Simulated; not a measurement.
# Rh2SbO2, r2SCAN: a self-consistent calculation at fixed positions

Program: an electronic-structure code (development build), plane waves with its own PAW datasets. The cell is a known structure type with other elements put in, then strained and with its atoms displaced. It was generated, and needn't be a real material.

## Input

Lengths are in Å, energies in eV and positions fractional. Keys for the starting density, mixing and convergence are left out.

```yaml
crystal:
  lattice:
    - [0.057962, 3.400094, -0.037299]
    - [3.481698, 0.057962, -0.005984]
    - [1.780018, 1.79253, -5.796543]
  atoms:
    - { symbol: Rh, position: [0.352838, 0.31479, 0.315888] }
    - { symbol: Rh, position: [0.667161, 0.65602, 0.683734] }
    - { symbol: Sb, position: [0.036993, 0.019973, 0.982423] }
    - { symbol: O, position: [0.283223, 0.78755, 0.481848] }
    - { symbol: O, position: [0.799817, 0.282149, 0.485711] }
kpoints:
  mp_grid: { grid: [6, 5, 3], shift: [0.0, 0.0, 0.5] }
magnetization:
  spin_polarized: false
scf:
  occupations: { method: gaussian, width: 0.0986 }
  lower_state_search: "off"
hamiltonian:
  pseudopotentials: { kind: paw }
  xc: r2scan
basis:
  ecutwfc: 500
```

## Result

- Free energy: -20461.0581 eV per cell, -4092.2116 eV per atom (its zero depends on the PAW datasets)
- Energy extrapolated to zero smearing: -20461.0467 eV per cell
- Valence electrons: 61
- k-points at the start of the run: 46
- Spin: not polarised

Electrons near each atom are the smooth valence density's integral over a sphere (radii in Å: Rh 1.40, Sb 1.40, O 0.95). The spheres may overlap, only waves up to 11 Å⁻¹ are summed, and the values aren't ionic charges.

| Atom | Electrons |
|---|---|
| Rh 1 | 16.88 |
| Rh 2 | 16.41 |
| Sb 3 | 13.03 |
| O 4 | 5.79 |
| O 5 | 5.78 |

Long-wave Fourier components of the smooth valence density, as its integral over the cell times exp(-iG·r), in electrons:

| h k l | d, Å | Re | Im |
|---|---|---|---|
| 0 0 1 | 5.774 | -10.3 | 0.30 |
| 0 1 1 | 3.335 | -4.50 | -1.52 |
| 0 1 0 | 3.329 | -1.35 | -2.25 |
| 1 0 1 | 3.279 | -3.54 | -0.37 |
| 1 0 0 | 3.241 | -2.87 | -1.49 |
| 0 0 2 | 2.887 | 2.80 | 3.58 |
| 0 1 2 | 2.585 | 25.5 | 2.41 |
| 0 1 -1 | 2.578 | 25.6 | -0.02 |
| 1 0 2 | 2.575 | 26.5 | -1.24 |
| 1 0 -1 | 2.520 | 24.6 | -3.53 |
| 1 1 1 | 2.473 | 17.8 | 1.61 |
| 1 -1 0 | 2.391 | 16.6 | -3.09 |
| 1 1 2 | 2.288 | 8.18 | -2.96 |
| 1 1 0 | 2.259 | 4.99 | -5.69 |

This state isn't known to be the ground state.
